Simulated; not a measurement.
# As2Mn2Sb2, PBE: a self-consistent calculation at fixed positions

Program: an electronic-structure code (development build), plane waves with its own PAW datasets. The cell is a known structure type with other elements put in, then strained and with its atoms displaced. It was generated, and needn't be a real material.

## Input

Lengths are in Å, energies in eV and positions fractional. Keys for the starting density, mixing and convergence are left out.

```yaml
crystal:
  lattice:
    - [4.161711, -0.019502, -0.000403]
    - [-0.019502, 4.146142, -0.047441]
    - [-0.000739, -0.086946, 7.562746]
  atoms:
    - { symbol: As, position: [0.020808, 0.468878, 0.182184] }
    - { symbol: As, position: [0.472696, 0.984213, 0.804695] }
    - { symbol: Mn, position: [0.992357, 0.981247, 0.012569] }
    - { symbol: Mn, position: [0.578929, 0.494201, 0.99363] }
    - { symbol: Sb, position: [0.046723, 0.450445, 0.63721] }
    - { symbol: Sb, position: [0.465887, 0.982996, 0.351913] }
kpoints:
  mp_grid: { grid: [4, 4, 3], shift: [0.5, 0.0, 0.5] }
magnetization:
  spin_polarized: false
scf:
  occupations: { method: fermi_dirac }
  lower_state_search: "off"
hamiltonian:
  pseudopotentials: { kind: paw }
  xc: pbe
basis:
  ecutwfc: 420
```

## Result

- Free energy: -30476.2500 eV per cell, -5079.3750 eV per atom (its zero depends on the PAW datasets)
- Energy extrapolated to zero smearing: -30476.0855 eV per cell
- Valence electrons: 90
- k-points at the start of the run: 24
- Spin: not polarised

Electrons near each atom are the smooth valence density's integral over a sphere (radii in Å: As 1.40, Mn 1.40, Sb 1.40). The spheres may overlap, only waves up to 11 Å⁻¹ are summed, and the values aren't ionic charges.

| Atom | Electrons |
|---|---|
| As 1 | 14.22 |
| As 2 | 14.05 |
| Mn 3 | 14.51 |
| Mn 4 | 14.48 |
| Sb 5 | 12.82 |
| Sb 6 | 12.83 |

Long-wave Fourier components of the smooth valence density, as its integral over the cell times exp(-iG·r), in electrons:

| h k l | d, Å | Re | Im |
|---|---|---|---|
| 0 0 1 | 7.561 | 21.6 | -0.69 |
| 1 0 0 | 4.162 | 1.33 | -2.66 |
| 0 1 0 | 4.145 | 0.56 | -2.33 |
| 0 0 2 | 3.781 | 2.46 | -2.59 |
| 0 1 -1 | 3.671 | -0.95 | -1.97 |
| 1 0 -1 | 3.646 | 1.06 | 14.6 |
| 1 0 1 | 3.645 | 2.64 | 1.49 |
| 0 1 1 | 3.600 | -0.32 | 5.52 |
| 1 -1 0 | 2.951 | -15.9 | 0.49 |
| 1 1 0 | 2.923 | -16.9 | -9.05 |
| 0 1 -2 | 2.826 | 2.69 | -25.2 |
| 1 0 -2 | 2.799 | 4.11 | 39.1 |
| 1 0 2 | 2.798 | 2.39 | -22.8 |
| 1 -1 1 | 2.764 | 19.9 | -6.94 |

This state isn't known to be the ground state.
